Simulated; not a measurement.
# Yb4Hg2F4, r2SCAN +U: a self-consistent calculation at fixed positions

Program: an electronic-structure code (development build), plane waves with its own PAW datasets. The cell is a known structure type with other elements put in, at an estimated volume. It was generated, and needn't be a real material.

## Input

Lengths are in Å, energies in eV and positions fractional. Keys for the starting density, mixing and convergence are left out.

```yaml
crystal:
  lattice:
    - [4.170483, 0.0, 0.0]
    - [2.085242, -7.864355, 0.0]
    - [0.0, 0.0, -6.48184]
  atoms:
    - { symbol: Yb, position: [0.30247, 0.39506, 0.47018] }
    - { symbol: Yb, position: [0.69753, 0.60494, 0.97018] }
    - { symbol: Yb, position: [0.47879, 0.04242, 0.77876] }
    - { symbol: Yb, position: [0.52121, 0.95758, 0.27876] }
    - { symbol: Hg, position: [0.09896, 0.80208, 0.60448] }
    - { symbol: Hg, position: [0.90104, 0.19792, 0.10448] }
    - { symbol: F, position: [0.06721, 0.86558, 0.0] }
    - { symbol: F, position: [0.93279, 0.13442, 0.5] }
    - { symbol: F, position: [0.32152, 0.35696, 0.98907] }
    - { symbol: F, position: [0.67848, 0.64304, 0.48907] }
kpoints:
  mp_grid: { grid: [5, 3, 3], shift: [0.0, 0.5, 0.0] }
magnetization:
  spin_polarized: false
scf:
  occupations: { method: fermi_dirac }
hamiltonian:
  pseudopotentials: { kind: paw }
  xc: r2scan
  hubbard:
    projectors: all-electron-ortho-atomic
    sites: [{ species: Hg, l: d, u_eff: 6.33 }]
basis:
  ecutwfc: 500
```

## Result

- Free energy: -86121.3011 eV per cell, -8612.1301 eV per atom (its zero depends on the PAW datasets)
- Energy extrapolated to zero smearing: -86121.1989 eV per cell
- Valence electrons: 164
- k-points at the start of the run: 16
- Spin: not polarised

Electrons near each atom are the smooth valence density's integral over a sphere (radii in Å: Yb 1.40, Hg 1.40, F 0.96). The spheres may overlap, only waves up to 11 Å⁻¹ are summed, and the values aren't ionic charges.

| Atom | Electrons |
|---|---|
| Yb 1 | 21.92 |
| Yb 2 | 21.92 |
| Yb 3 | 22.05 |
| Yb 4 | 22.05 |
| Hg 5 | 18.71 |
| Hg 6 | 18.71 |
| F 7 | 6.67 |
| F 8 | 6.67 |
| F 9 | 6.67 |
| F 10 | 6.67 |

Eigenvalues of the Hubbard occupation matrices (for one spin):

- Hg 5 5d: 0.99 0.99 0.99 0.99 0.99
- Hg 6 5d: 0.99 0.99 0.99 0.99 0.99

Long-wave Fourier components of the smooth valence density, as its integral over the cell times exp(-iG·r), in electrons:

| h k l | d, Å | Re | Im |
|---|---|---|---|
| 0 1 0 | 7.864 | 20.4 | 0.00 |
| 0 1 1 | 5.002 | -12.8 | -2.98 |
| 0 1 -1 | 5.002 | 12.8 | -2.98 |
| 1 0 0 | 4.031 | -19.3 | 0.00 |
| 1 1 0 | 4.031 | -19.3 | 0.00 |
| 0 2 0 | 3.932 | 13.6 | 0.00 |
| 1 0 1 | 3.423 | 9.01 | 29.5 |
| 1 0 -1 | 3.423 | -9.01 | 29.5 |
| 1 1 1 | 3.423 | -9.01 | -29.5 |
| 1 1 -1 | 3.423 | 9.01 | -29.5 |
| 0 2 1 | 3.362 | 12.8 | -26.9 |
| 0 2 -1 | 3.362 | -12.8 | -26.9 |
| 1 -1 0 | 3.264 | 3.84 | 0.00 |
| 1 2 0 | 3.264 | 3.84 | 0.00 |

This state isn't known to be the ground state.
